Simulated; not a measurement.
# O4TbBi2I, PBE: a self-consistent calculation at fixed positions

Program: an electronic-structure code (development build), plane waves with its own PAW datasets. The cell is disordered. It was generated, and needn't be a real material.

## Input

Lengths are in Å, energies in eV and positions fractional. Keys for the starting density, mixing and convergence are left out.

```yaml
crystal:
  lattice:
    - [5.828064, 0.527125, -0.562653]
    - [0.240195, 5.515619, 0.413844]
    - [-0.267936, -0.727504, 5.20911]
  atoms:
    - { symbol: O, position: [0.727396, 0.498031, 0.517229] }
    - { symbol: O, position: [0.82183, 0.796366, 0.691202] }
    - { symbol: O, position: [0.373286, 0.437601, 0.181697] }
    - { symbol: O, position: [0.247098, 0.12227, 0.191293] }
    - { symbol: Tb, position: [0.294717, 0.604656, 0.681902] }
    - { symbol: Bi, position: [0.890615, 0.602874, 0.126565] }
    - { symbol: Bi, position: [0.653952, 0.125928, 0.98311] }
    - { symbol: I, position: [0.988376, 0.128249, 0.521523] }
kpoints:
  mp_grid: { grid: [3, 4, 4], shift: [0.0, 0.5, 0.5] }
magnetization:
  spin_polarized: false
scf:
  occupations: { method: fermi_dirac }
  lower_state_search: "off"
hamiltonian:
  pseudopotentials: { kind: paw }
  xc: pbe
basis:
  ecutwfc: 420
```

## Result

- Free energy: -44505.1947 eV per cell, -5563.1493 eV per atom (its zero depends on the PAW datasets)
- Energy extrapolated to zero smearing: -44504.6982 eV per cell
- Valence electrons: 90
- k-points at the start of the run: 24
- Spin: not polarised

Electrons near each atom are the smooth valence density's integral over a sphere (radii in Å: O 0.95, Tb 1.40, Bi 1.40, I 1.40). The spheres may overlap, only waves up to 11 Å⁻¹ are summed, and the values aren't ionic charges.

| Atom | Electrons |
|---|---|
| O 1 | 5.40 |
| O 2 | 5.43 |
| O 3 | 5.36 |
| O 4 | 5.31 |
| Tb 5 | 16.68 |
| Bi 6 | 12.67 |
| Bi 7 | 12.68 |
| I 8 | 15.00 |

Long-wave Fourier components of the smooth valence density, as its integral over the cell times exp(-iG·r), in electrons:

| h k l | d, Å | Re | Im |
|---|---|---|---|
| 1 0 0 | 5.766 | 10.2 | 4.36 |
| 0 1 0 | 5.487 | -8.86 | -2.66 |
| 0 0 1 | 5.195 | -3.57 | 4.37 |
| 1 1 0 | 4.228 | 7.85 | 9.13 |
| 1 0 -1 | 4.186 | -15.6 | 10.6 |
| 0 1 -1 | 3.864 | 12.2 | -0.66 |
| 1 -1 0 | 3.762 | 4.61 | 6.67 |
| 0 1 1 | 3.687 | -9.22 | -2.20 |
| 1 0 1 | 3.599 | -9.08 | 4.13 |
| 1 1 -1 | 3.544 | -8.39 | 1.59 |
| 1 -1 -1 | 3.147 | 3.78 | -7.29 |
| 1 1 1 | 3.066 | -23.7 | 29.1 |
| 1 -1 1 | 2.956 | -29.0 | -16.6 |
| 2 0 0 | 2.883 | -12.3 | 14.0 |

This state isn't known to be the ground state.
